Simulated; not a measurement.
# Sn2, r2SCAN: a self-consistent calculation at fixed positions

Program: an electronic-structure code (development build), plane waves with its own PAW datasets. The cell is a known structure type with other elements put in, then strained and with its atoms displaced. It was generated, and needn't be a real material.

## Input

Lengths are in Å, energies in eV and positions fractional. Keys for the starting density, mixing and convergence are left out.

```yaml
crystal:
  lattice:
    - [0.107046, 2.968412, 2.782963]
    - [2.987696, -0.003122, 2.893131]
    - [3.005857, 3.09674, -0.021282]
  atoms:
    - { symbol: Sn, position: [0.154847, 0.930014, 0.903704] }
    - { symbol: Sn, position: [0.506573, 0.453456, 0.529149] }
kpoints:
  mp_grid: { grid: [6, 5, 5], shift: [0.5, 0.0, 0.0] }
magnetization:
  spin_polarized: false
scf:
  occupations: { method: fermi_dirac, width: 0.1016 }
  lower_state_search: "off"
hamiltonian:
  pseudopotentials: { kind: paw }
  xc: r2scan
basis:
  ecutwfc: 500
```

## Result

- Free energy: -12075.9033 eV per cell, -6037.9517 eV per atom (its zero depends on the PAW datasets)
- Energy extrapolated to zero smearing: -12075.8826 eV per cell
- Valence electrons: 28
- k-points at the start of the run: 75
- Spin: not polarised

Electrons near each atom are the smooth valence density's integral over a sphere (radii in Å: Sn 1.40). The spheres may overlap, only waves up to 11 Å⁻¹ are summed, and the values aren't ionic charges.

| Atom | Electrons |
|---|---|
| Sn 1 | 12.45 |
| Sn 2 | 12.45 |

Long-wave Fourier components of the smooth valence density, as its integral over the cell times exp(-iG·r), in electrons:

| h k l | d, Å | Re | Im |
|---|---|---|---|
| 0 0 1 | 3.453 | -1.47 | 6.84 |
| 0 1 0 | 3.433 | -0.48 | 1.25 |
| 1 1 1 | 3.423 | 0.00 | 0.04 |
| 1 0 0 | 3.261 | -3.82 | -6.87 |
| 1 0 1 | 3.030 | 15.7 | -4.79 |
| 0 1 1 | 2.940 | 12.0 | 7.79 |
| 1 1 0 | 2.845 | 14.2 | -2.02 |
| 1 1 2 | 2.157 | 10.2 | 2.93 |
| 0 1 -1 | 2.123 | 10.5 | 1.65 |
| 1 2 1 | 2.078 | 9.74 | 4.54 |
| 1 -1 0 | 2.066 | 5.99 | -7.14 |
| 2 1 1 | 2.028 | 8.58 | -4.01 |
| 1 0 -1 | 2.013 | 5.13 | -4.49 |
| 1 0 2 | 1.852 | 0.26 | 3.07 |

This state isn't known to be the ground state.
